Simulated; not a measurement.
# Rh4P2, r2SCAN: a self-consistent calculation at fixed positions

Program: an electronic-structure code (development build), plane waves with its own PAW datasets. The cell is strained, with displaced atoms. It was generated, and needn't be a real material.

## Input

Lengths are in Å, energies in eV and positions fractional. Keys for the starting density, mixing and convergence are left out.

```yaml
crystal:
  lattice:
    - [-2.74693, 5.555852, 2.822901]
    - [2.800238, 0.049082, 2.778045]
    - [2.784053, 2.763854, 0.065267]
  atoms:
    - { symbol: Rh, position: [0.123199, 0.368209, 0.25287] }
    - { symbol: Rh, position: [0.625755, 0.880833, 0.244091] }
    - { symbol: Rh, position: [0.381514, 0.120159, 0.752236] }
    - { symbol: Rh, position: [0.878479, 0.611413, 0.746167] }
    - { symbol: P, position: [0.000391, 0.001328, 0.001152] }
    - { symbol: P, position: [0.505968, 0.496711, 0.992983] }
kpoints:
  mp_grid: { grid: [3, 5, 6], shift: [0.0, 0.5, 0.5] }
magnetization:
  spin_polarized: false
scf:
  occupations: { method: fermi_dirac }
  lower_state_search: "off"
hamiltonian:
  pseudopotentials: { kind: paw }
  xc: r2scan
basis:
  ecutwfc: 500
```

## Result

- Free energy: -27184.4178 eV per cell, -4530.7363 eV per atom (its zero depends on the PAW datasets)
- Energy extrapolated to zero smearing: -27184.3872 eV per cell
- Valence electrons: 78
- k-points at the start of the run: 45
- Spin: not polarised

Electrons near each atom are the smooth valence density's integral over a sphere (radii in Å: Rh 1.40, P 1.39). The spheres may overlap, only waves up to 11 Å⁻¹ are summed, and the values aren't ionic charges.

| Atom | Electrons |
|---|---|
| Rh 1 | 16.60 |
| Rh 2 | 16.65 |
| Rh 3 | 16.60 |
| Rh 4 | 16.65 |
| P 5 | 5.45 |
| P 6 | 5.45 |

Long-wave Fourier components of the smooth valence density, as the integral over the cell of the density times exp(-iG·r), in electrons:

| h k l | d, Å | Re | Im |
|---|---|---|---|
| 1 0 0 | 6.411 | -0.02 | 0.52 |
| 0 1 1 | 3.373 | 0.63 | -1.11 |
| 0 1 0 | 3.310 | 0.23 | -1.20 |
| 1 0 1 | 3.298 | -0.81 | -0.18 |
| 1 1 1 | 3.247 | 4.42 | 0.06 |
| 2 0 0 | 3.205 | 5.53 | -0.20 |
| 1 -1 0 | 3.170 | 1.83 | -0.02 |
| 0 0 1 | 3.146 | 3.88 | 0.07 |
| 1 -1 -1 | 2.779 | -37.0 | 1.94 |
| 2 0 1 | 2.758 | -36.9 | 0.77 |
| 1 1 0 | 2.755 | -36.8 | -0.70 |
| 2 1 1 | 2.577 | 0.49 | 1.23 |
| 2 -1 0 | 2.529 | 0.19 | -0.29 |
| 1 0 -1 | 2.509 | -0.58 | 0.44 |

This state isn't known to be the ground state.
